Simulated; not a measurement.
# Re2Au, PBE +U with spin-orbit coupling: a self-consistent calculation at fixed positions

Program: an electronic-structure code (development build), plane waves with its own PAW datasets. The cell is a known structure type with other elements put in, at an estimated volume. It was generated, and needn't be a real material.

## Input

Lengths are in Å, energies in eV and positions fractional. Keys for the starting density, mixing and convergence are left out.

```yaml
crystal:
  lattice:
    - [0.0, 3.360772, 0.0]
    - [3.360772, 0.0, 0.0]
    - [1.680386, 1.680386, -4.311543]
  atoms:
    - { symbol: Re, position: [0.333, 0.333, 0.334], spin: 2, spin_axis: [-0.99912, -0.02716, 0.03202] }
    - { symbol: Re, position: [0.667, 0.667, 0.666], spin: 2, spin_axis: [-0.99912, -0.02716, 0.03202] }
    - { symbol: Au, position: [0.0, 0.0, 0.0] }
kpoints:
  mp_grid: { grid: [6, 6, 4], shift: [0.5, 0.5, 0.5] }
magnetization:
  noncollinear: true
  spin_orbit: true
scf:
  occupations: { method: methfessel_paxton, width: 0.0645 }
hamiltonian:
  pseudopotentials: { kind: paw_fr }
  xc: pbe
  hubbard:
    projectors: all-electron-ortho-atomic
    sites: [{ species: Re, l: d, u_eff: 3.43 }]
basis:
  ecutwfc: 420
```

## Result

- Free energy: -34967.5466 eV per cell, -11655.8489 eV per atom (its zero depends on the PAW datasets)
- Energy extrapolated to zero smearing: -34967.5468 eV per cell
- Valence electrons: 49
- k-points at the start of the run: 144 (the crystal's symmetry wasn't imposed)
- Spin: spinor wavefunctions
- Total spin moment of the cell: about (-0.6, -0.1, 0.0) μB

Electrons near each atom are the smooth valence density's integral over a sphere (radii in Å: Re 1.40, Au 1.40). The spheres may overlap, only waves up to 11 Å⁻¹ are summed, and the values aren't ionic charges. The spin moments are the program's own, under a smooth weight round each atom that overlaps its neighbours', so an atom can show some of a neighbour's spin and they needn't add up to the total.

| Atom | Electrons | Spin moment (x, y, z), μB |
|---|---|---|
| Re 1 | 13.61 | 1.01, 0.18, -0.04 |
| Re 2 | 13.60 | -1.43, -0.24, 0.07 |
| Au 3 | 18.18 | -0.01, 0.00, 0.00 |

Eigenvalues of the Hubbard occupation matrices (spin and orbital together):

- Re 1 5d: 0.17 0.38 0.48 0.51 0.57 0.70 0.77 0.79 0.82 0.83
- Re 2 5d: 0.16 0.35 0.38 0.45 0.52 0.75 0.78 0.81 0.84 0.91

Long-wave Fourier components of the smooth valence density, as its integral over the cell times exp(-iG·r), in electrons:

| h k l | d, Å | Re | Im |
|---|---|---|---|
| 0 0 1 | 4.311 | 3.72 | 0.01 |
| 0 1 0 | 3.131 | 3.55 | -0.01 |
| 1 0 0 | 3.131 | 3.55 | -0.01 |
| 0 1 1 | 3.131 | 3.55 | 0.01 |
| 1 0 1 | 3.131 | 3.55 | 0.01 |
| 1 1 1 | 2.376 | 21.3 | 0.00 |
| 1 -1 0 | 2.376 | 21.3 | 0.00 |
| 0 1 2 | 2.184 | 18.6 | 0.00 |
| 0 1 -1 | 2.184 | 18.6 | 0.00 |
| 1 0 2 | 2.184 | 18.6 | 0.00 |
| 1 0 -1 | 2.184 | 18.6 | 0.00 |
| 0 0 2 | 2.156 | 3.04 | -0.09 |
| 1 1 0 | 2.081 | 2.57 | 0.02 |
| 1 1 2 | 2.081 | 2.57 | -0.02 |

This state isn't known to be the ground state.
